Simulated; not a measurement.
# Fe2O6Bi2, r2SCAN: a self-consistent calculation at fixed positions

Program: an electronic-structure code (development build), plane waves with its own PAW datasets. The cell matches entry 1531017 of the Crystallography Open Database, at 0.975 times its volume per atom. It carries a charge of +1 e.

## Input

Lengths are in Å, energies in eV and positions fractional. Keys for the starting density, mixing and convergence are left out.

```yaml
crystal:
  lattice:
    - [7.83839215, 0.0, 0.0]
    - [0.02736099, 3.91909691, 0.0]
    - [0.02736099, 0.02717256, 3.91900765]
  atoms:
    - { symbol: Fe, position: [0.25, 0.5, 0.5], spin: 4.0 }
    - { symbol: Fe, position: [0.75, 0.5, 0.5], spin: 4.0 }
    - { symbol: O, position: [0.0, 0.5, 0.5] }
    - { symbol: O, position: [0.5, 0.5, 0.5] }
    - { symbol: O, position: [0.25, 0.0, 0.5] }
    - { symbol: O, position: [0.75, 0.0, 0.5] }
    - { symbol: O, position: [0.25, 0.5, 0.0] }
    - { symbol: O, position: [0.75, 0.5, 0.0] }
    - { symbol: Bi, position: [0.0, 0.0, 0.0] }
    - { symbol: Bi, position: [0.5, 0.0, 0.0] }
kpoints:
  mp_grid: { grid: [3, 5, 5], shift: [0.0, 0.0, 0.0] }
magnetization:
  spin_polarized: true
scf:
  occupations: { method: fermi_dirac }
hamiltonian:
  pseudopotentials: { kind: paw }
  xc: r2scan
total_charge: 1
basis:
  ecutwfc: 500
```

## Result

- Free energy: -37214.7940 eV per cell, -3721.4794 eV per atom (its zero depends on the PAW datasets)
- Energy extrapolated to zero smearing: -37214.7717 eV per cell
- Valence electrons: 97
- k-points at the start of the run: 24
- Spin: collinear
- Total spin moment of the cell: about 8.8 μB

Electrons near each atom are the smooth valence density's integral over a sphere (radii in Å: Fe 1.40, O 0.95, Bi 1.40). The spheres may overlap, only waves up to 11 Å⁻¹ are summed, and the values aren't ionic charges. The spin moments are the program's own, from other spheres that don't overlap.

| Atom | Electrons | Spin moment, μB |
|---|---|---|
| Fe 1 | 16.17 | 3.62 |
| Fe 2 | 16.17 | 3.62 |
| O 3 | 5.65 | 0.14 |
| O 4 | 5.65 | 0.14 |
| O 5 | 5.65 | 0.15 |
| O 6 | 5.65 | 0.15 |
| O 7 | 5.65 | 0.15 |
| O 8 | 5.65 | 0.15 |
| Bi 9 | 12.23 | 0.01 |
| Bi 10 | 12.23 | 0.01 |

Long-wave Fourier components of the smooth valence density, as the integral over the cell of the density times exp(-iG·r), in electrons:

| h k l | d, Å | Re | Im |
|---|---|---|---|
| 2 0 0 | 3.919 | -16.0 | 0.00 |
| 0 0 1 | 3.919 | -16.0 | 0.00 |
| 0 1 0 | 3.919 | -16.0 | 0.00 |
| 0 1 1 | 2.781 | 27.1 | 0.00 |
| 2 0 1 | 2.781 | 27.1 | 0.00 |
| 2 1 0 | 2.781 | 27.1 | 0.00 |
| 2 0 -1 | 2.762 | 26.9 | 0.00 |
| 2 -1 0 | 2.762 | 26.9 | 0.00 |
| 0 1 -1 | 2.762 | 26.9 | 0.00 |
| 2 1 1 | 2.279 | 13.8 | 0.00 |
| 2 -1 -1 | 2.257 | 13.6 | 0.00 |
| 2 -1 1 | 2.257 | 13.6 | 0.00 |
| 2 1 -1 | 2.257 | 13.6 | 0.00 |
| 4 0 0 | 1.960 | 42.5 | 0.00 |

This state isn't known to be the ground state.
